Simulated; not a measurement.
# Tl4F6C2, r2SCAN with spin-orbit coupling: a self-consistent calculation at fixed positions

Program: an electronic-structure code (development build), plane waves with its own PAW datasets. The cell is a known structure type with other elements put in, at an estimated volume. It was generated, and needn't be a real material.

## Input

Lengths are in Å, energies in eV and positions fractional. Keys for the starting density, mixing and convergence are left out.

```yaml
crystal:
  lattice:
    - [0.0, 5.337084, 0.0]
    - [6.228325, -2.668542, 0.0]
    - [-2.266571, 2.668542, -6.320475]
  atoms:
    - { symbol: Tl, position: [0.065, 0.824, 0.694] }
    - { symbol: Tl, position: [0.935, 0.176, 0.306] }
    - { symbol: Tl, position: [0.365, 0.4708, 0.7408] }
    - { symbol: Tl, position: [0.635, 0.5292, 0.2592] }
    - { symbol: F, position: [0.38, 0.198, 0.998] }
    - { symbol: F, position: [0.18, 0.802, 0.002] }
    - { symbol: F, position: [0.62, 0.802, 0.002] }
    - { symbol: F, position: [0.82, 0.198, 0.998] }
    - { symbol: F, position: [0.66, 0.0, 0.68] }
    - { symbol: F, position: [0.34, 0.0, 0.32] }
    - { symbol: C, position: [0.62, 0.135, 0.895] }
    - { symbol: C, position: [0.38, 0.865, 0.105] }
kpoints:
  mp_grid: { grid: [4, 3, 3], shift: [0.5, 0.5, 0.0] }
magnetization:
  noncollinear: true
  spin_orbit: true
scf:
  occupations: { method: fermi_dirac }
hamiltonian:
  pseudopotentials: { kind: paw_fr }
  xc: r2scan
basis:
  ecutwfc: 500
```

## Result

- Free energy: -51048.0486 eV per cell, -4254.0040 eV per atom (its zero depends on the PAW datasets)
- Energy extrapolated to zero smearing: -51047.9614 eV per cell
- Valence electrons: 102
- k-points at the start of the run: 18
- Spin: spinor wavefunctions, with every site's spin moment under 0.01 μB

Electrons near each atom are the smooth valence density's integral over a sphere (radii in Å: Tl 1.40, F 0.96, C 1.06). The spheres may overlap, only waves up to 11 Å⁻¹ are summed, and the values aren't ionic charges.

| Atom | Electrons |
|---|---|
| Tl 1 | 11.24 |
| Tl 2 | 11.24 |
| Tl 3 | 11.25 |
| Tl 4 | 11.25 |
| F 5 | 6.88 |
| F 6 | 6.89 |
| F 7 | 6.88 |
| F 8 | 6.89 |
| F 9 | 6.79 |
| F 10 | 6.79 |
| C 11 | 5.15 |
| C 12 | 5.15 |

Long-wave Fourier components of the smooth valence density, as its integral over the cell times exp(-iG·r), in electrons:

| h k l | d, Å | Re | Im |
|---|---|---|---|
| 0 0 1 | 6.321 | 17.1 | 0.00 |
| 0 1 0 | 5.863 | 14.1 | 0.00 |
| 0 1 -1 | 5.277 | 14.3 | 0.00 |
| 1 0 0 | 4.763 | -9.82 | 0.00 |
| 1 -1 1 | 4.763 | -9.82 | 0.00 |
| 1 0 1 | 4.336 | -0.30 | 0.00 |
| 1 -1 0 | 4.336 | -0.31 | 0.00 |
| 0 1 1 | 3.718 | -4.61 | 0.00 |
| 1 0 -1 | 3.429 | -14.9 | 0.00 |
| 1 -1 2 | 3.429 | -14.9 | 0.00 |
| 0 1 -2 | 3.283 | -1.98 | 0.00 |
| 1 1 0 | 3.276 | 14.7 | 0.00 |
| 1 -2 1 | 3.276 | 14.7 | 0.00 |
| 0 0 2 | 3.160 | -9.52 | 0.00 |

A later search on this cell and these settings reached a lower state, so the state above isn't the ground state.
